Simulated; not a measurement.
# MoO6CoSr2, PBE: a self-consistent calculation at fixed positions

Program: an electronic-structure code (development build), plane waves with its own PAW datasets. The cell is strained, with displaced atoms. It was generated, and needn't be a real material.

## Input

Lengths are in Å, energies in eV and positions fractional. Keys for the starting density, mixing and convergence are left out.

```yaml
crystal:
  lattice:
    - [-0.038223, 4.00251, 3.920805]
    - [3.928254, 0.009223, 3.87336]
    - [3.904688, 3.931498, 0.032789]
  atoms:
    - { symbol: Mo, position: [0.991019, 0.008172, 0.004556] }
    - { symbol: O, position: [0.75452, 0.24512, 0.248223] }
    - { symbol: O, position: [0.246981, 0.747945, 0.250963] }
    - { symbol: O, position: [0.254881, 0.757905, 0.752357] }
    - { symbol: O, position: [0.759068, 0.246171, 0.744362] }
    - { symbol: O, position: [0.261378, 0.248114, 0.736431] }
    - { symbol: O, position: [0.74223, 0.754102, 0.248639] }
    - { symbol: Co, position: [0.497106, 0.499857, 0.511066] }
    - { symbol: Sr, position: [0.254598, 0.261325, 0.240632] }
    - { symbol: Sr, position: [0.743497, 0.754494, 0.751004] }
kpoints:
  mp_grid: { grid: [4, 4, 4], shift: [0.5, 0.5, 0.5] }
magnetization:
  spin_polarized: false
scf:
  occupations: { method: fermi_dirac }
  lower_state_search: "off"
hamiltonian:
  pseudopotentials: { kind: paw }
  xc: pbe
basis:
  ecutwfc: 420
```

## Result

- Free energy: -20582.1226 eV per cell, -2058.2123 eV per atom (its zero depends on the PAW datasets)
- Energy extrapolated to zero smearing: -20582.0537 eV per cell
- Valence electrons: 87
- k-points at the start of the run: 32
- Spin: not polarised

Electrons near each atom are the smooth valence density's integral over a sphere (radii in Å: Mo 1.40, O 0.95, Co 1.39, Sr 1.40). The spheres may overlap, only waves up to 11 Å⁻¹ are summed, and the values aren't ionic charges.

| Atom | Electrons |
|---|---|
| Mo 1 | 13.51 |
| O 2 | 5.73 |
| O 3 | 5.69 |
| O 4 | 5.70 |
| O 5 | 5.72 |
| O 6 | 5.71 |
| O 7 | 5.71 |
| Co 8 | 17.37 |
| Sr 9 | 8.04 |
| Sr 10 | 8.03 |

Long-wave Fourier components of the smooth valence density, as the integral over the cell of the density times exp(-iG·r), in electrons:

| h k l | d, Å | Re | Im |
|---|---|---|---|
| 1 0 0 | 4.593 | -5.02 | 0.26 |
| 1 1 1 | 4.535 | -3.28 | 0.47 |
| 0 1 0 | 4.519 | -3.91 | -0.48 |
| 0 0 1 | 4.484 | -4.34 | 0.73 |
| 1 0 1 | 3.961 | 21.4 | -0.77 |
| 0 1 1 | 3.935 | 21.4 | -0.56 |
| 1 1 0 | 3.880 | 21.4 | 0.63 |
| 1 -1 0 | 2.814 | 18.9 | 1.92 |
| 2 1 1 | 2.801 | 18.9 | -0.97 |
| 1 1 2 | 2.770 | 18.6 | -0.97 |
| 1 0 -1 | 2.768 | 18.6 | 1.93 |
| 1 2 1 | 2.758 | 18.6 | -1.15 |
| 0 1 -1 | 2.744 | 18.5 | 0.42 |
| 2 0 1 | 2.408 | -6.15 | 0.88 |

This state isn't known to be the ground state. Spin polarisation was switched off, and a magnetic state may lie much lower.
